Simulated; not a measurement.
# CuSiSb3, PBE: a self-consistent calculation at fixed positions

Program: an electronic-structure code (development build), plane waves with its own PAW datasets. The cell is a known structure type with other elements put in, then strained and with its atoms displaced. It was generated, and needn't be a real material.

## Input

Lengths are in Å, energies in eV and positions fractional. Keys for the starting density, mixing and convergence are left out.

```yaml
crystal:
  lattice:
    - [3.34863, 5.761363, 0.028606]
    - [-3.316401, 5.742756, 0.019014]
    - [0.009672, 0.027724, 6.242009]
  atoms:
    - { symbol: Cu, position: [0.349155, 0.312874, 0.50096] }
    - { symbol: Si, position: [0.990197, 0.006355, 0.345162] }
    - { symbol: Sb, position: [0.972409, 0.690347, 0.236714] }
    - { symbol: Sb, position: [0.337061, 0.016083, 0.246019] }
    - { symbol: Sb, position: [0.678361, 0.325104, 0.230276] }
kpoints:
  mp_grid: { grid: [3, 3, 3], shift: [0.5, 0.5, 0.0] }
magnetization:
  spin_polarized: false
scf:
  occupations: { method: fermi_dirac }
  lower_state_search: "off"
hamiltonian:
  pseudopotentials: { kind: paw }
  xc: pbe
basis:
  ecutwfc: 420
```

## Result

- Free energy: -26709.1189 eV per cell, -5341.8238 eV per atom (its zero depends on the PAW datasets)
- Energy extrapolated to zero smearing: -26709.0605 eV per cell
- Valence electrons: 68
- k-points at the start of the run: 14
- Spin: not polarised

Electrons near each atom are the smooth valence density's integral over a sphere (radii in Å: Cu 1.40, Si 1.40, Sb 1.40). The spheres may overlap, only waves up to 11 Å⁻¹ are summed, and the values aren't ionic charges.

| Atom | Electrons |
|---|---|
| Cu 1 | 18.14 |
| Si 2 | 3.82 |
| Sb 3 | 13.10 |
| Sb 4 | 13.07 |
| Sb 5 | 13.15 |

Long-wave Fourier components of the smooth valence density, as its integral over the cell times exp(-iG·r), in electrons:

| h k l | d, Å | Re | Im |
|---|---|---|---|
| 0 0 1 | 6.242 | -16.3 | -41.1 |
| 1 0 0 | 5.781 | -6.98 | -11.2 |
| 0 1 0 | 5.753 | -1.67 | -17.0 |
| 1 1 0 | 5.752 | -7.96 | 15.3 |
| 1 0 1 | 4.256 | 11.1 | 12.3 |
| 1 1 1 | 4.248 | 8.63 | -13.8 |
| 0 1 1 | 4.234 | 3.70 | 11.1 |
| 1 0 -1 | 4.227 | 6.11 | 16.5 |
| 0 1 -1 | 4.227 | 5.18 | 18.5 |
| 1 1 -1 | 4.212 | 7.75 | -13.1 |
| 1 -1 0 | 3.333 | 4.27 | -29.1 |
| 2 1 0 | 3.332 | 2.62 | 24.0 |
| 1 2 0 | 3.316 | -0.55 | -20.7 |
| 0 0 2 | 3.121 | -12.5 | -3.08 |

This state isn't known to be the ground state.
